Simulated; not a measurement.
# Ni2Na4O4, r2SCAN: a self-consistent calculation at fixed positions

Program: an electronic-structure code (development build), plane waves with its own PAW datasets. The cell is disordered. It was generated, and needn't be a real material.

## Input

Lengths are in Å, energies in eV and positions fractional. Keys for the starting density, mixing and convergence are left out.

```yaml
crystal:
  lattice:
    - [6.020625, -0.039404, -0.823163]
    - [-0.108197, 5.255905, -0.245101]
    - [0.006934, -1.165141, 4.318184]
  atoms:
    - { symbol: Ni, position: [0.870213, 0.155643, 0.357602] }
    - { symbol: Ni, position: [0.335499, 0.885375, 0.09672] }
    - { symbol: Na, position: [0.50958, 0.918661, 0.635755] }
    - { symbol: Na, position: [0.012123, 0.548047, 0.168134] }
    - { symbol: Na, position: [0.962463, 0.902004, 0.787798] }
    - { symbol: Na, position: [0.30396, 0.424043, 0.658438] }
    - { symbol: O, position: [0.160815, 0.999942, 0.449033] }
    - { symbol: O, position: [0.473158, 0.245029, 0.090978] }
    - { symbol: O, position: [0.726646, 0.539358, 0.468429] }
    - { symbol: O, position: [0.760842, 0.272571, 0.781431] }
kpoints:
  mp_grid: { grid: [3, 4, 4], shift: [0.5, 0.5, 0.5] }
magnetization:
  spin_polarized: false
scf:
  occupations: { method: fermi_dirac }
  lower_state_search: "off"
hamiltonian:
  pseudopotentials: { kind: paw }
  xc: r2scan
basis:
  ecutwfc: 500
```

## Result

- Free energy: -19911.2037 eV per cell, -1991.1204 eV per atom (its zero depends on the PAW datasets)
- Energy extrapolated to zero smearing: -19911.0699 eV per cell
- Valence electrons: 96
- k-points at the start of the run: 24
- Spin: not polarised

Electrons near each atom are the smooth valence density's integral over a sphere (radii in Å: Ni 1.38, Na 1.40, O 0.95). The spheres may overlap, only waves up to 11 Å⁻¹ are summed, and the values aren't ionic charges.

| Atom | Electrons |
|---|---|
| Ni 1 | 17.43 |
| Ni 2 | 17.53 |
| Na 3 | 8.63 |
| Na 4 | 8.48 |
| Na 5 | 8.61 |
| Na 6 | 8.39 |
| O 7 | 5.63 |
| O 8 | 5.41 |
| O 9 | 5.43 |
| O 10 | 5.46 |

Long-wave Fourier components of the smooth valence density, as its integral over the cell times exp(-iG·r), in electrons:

| h k l | d, Å | Re | Im |
|---|---|---|---|
| 1 0 0 | 6.015 | 4.96 | -2.46 |
| 0 1 0 | 5.002 | 19.4 | -5.25 |
| 0 0 1 | 4.217 | -5.23 | -8.40 |
| 1 -1 0 | 3.971 | -18.5 | -0.14 |
| 0 1 -1 | 3.870 | 4.89 | 14.0 |
| 1 1 0 | 3.732 | 13.9 | -10.4 |
| 1 0 -1 | 3.707 | -5.94 | -6.13 |
| 1 1 -1 | 3.380 | 9.07 | 6.31 |
| 1 0 1 | 3.245 | -7.92 | -21.3 |
| 1 -1 1 | 3.142 | -15.8 | 1.37 |
| 2 0 0 | 3.008 | 0.19 | 27.7 |
| 0 1 1 | 2.821 | -2.22 | 7.32 |
| 1 -1 -1 | 2.692 | -11.7 | -28.2 |
| 2 -1 0 | 2.652 | -0.25 | 5.84 |

This state isn't known to be the ground state.
